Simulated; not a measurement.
# B2Ho, a composed functional: a self-consistent calculation at fixed positions

Program: an electronic-structure code (development build), plane waves with its own PAW datasets. The cell is strained, with displaced atoms. It was generated, and needn't be a real material.

## Input

Lengths are in Å, energies in eV and positions fractional. Keys for the starting density, mixing and convergence are left out.

```yaml
crystal:
  lattice:
    - [3.353421, 0.063481, -0.126804]
    - [-1.621734, 2.825068, -0.012169]
    - [-0.147365, -0.101411, 3.79609]
  atoms:
    - { symbol: B, position: [0.341332, 0.651724, 0.548516] }
    - { symbol: B, position: [0.657663, 0.282263, 0.47349] }
    - { symbol: Ho, position: [0.957785, 0.058854, 0.983046] }
kpoints:
  mp_grid: { grid: [6, 6, 5], shift: [0.5, 0.0, 0.0] }
magnetization:
  spin_polarized: false
scf:
  occupations: { method: fermi_dirac }
  lower_state_search: "off"
hamiltonian:
  pseudopotentials: { kind: paw }
  xc: { exchange: slater, correlation: lyp }
basis:
  ecutwfc: 420
```

## Result

- Free energy: -11302.8400 eV per cell, -3767.6133 eV per atom (its zero depends on the PAW datasets)
- Energy extrapolated to zero smearing: -11302.5485 eV per cell
- Valence electrons: 27
- k-points at the start of the run: 90
- Spin: not polarised

Electrons near each atom are the smooth valence density's integral over a sphere (radii in Å: B 1.15, Ho 1.40). The spheres may overlap, only waves up to 11 Å⁻¹ are summed, and the values aren't ionic charges.

| Atom | Electrons |
|---|---|
| B 1 | 2.90 |
| B 2 | 2.89 |
| Ho 3 | 19.30 |

Long-wave Fourier components of the smooth valence density, as the integral over the cell of the density times exp(-iG·r), in electrons:

| h k l | d, Å | Re | Im |
|---|---|---|---|
| 0 0 1 | 3.784 | 11.9 | 1.94 |
| 1 0 0 | 2.930 | 11.4 | 3.51 |
| 0 1 0 | 2.852 | 11.2 | -4.96 |
| 1 -1 0 | 2.842 | 9.11 | 8.08 |
| 1 0 -1 | 2.428 | 11.9 | 1.84 |
| 0 1 -1 | 2.336 | 10.7 | -4.76 |
| 1 -1 -1 | 2.316 | 10.7 | 5.34 |
| 1 -1 1 | 2.232 | 8.20 | 6.93 |
| 0 1 1 | 2.224 | 10.3 | -2.68 |
| 1 0 1 | 2.220 | 10.8 | 3.68 |
| 0 0 2 | 1.892 | 9.01 | 1.71 |
| 1 1 0 | 1.679 | 7.49 | -0.71 |
| 2 -1 0 | 1.672 | 4.79 | 5.58 |
| 1 0 -2 | 1.661 | 7.13 | 0.36 |

This state isn't known to be the ground state. Spin polarisation was switched off, and a magnetic state may lie much lower.
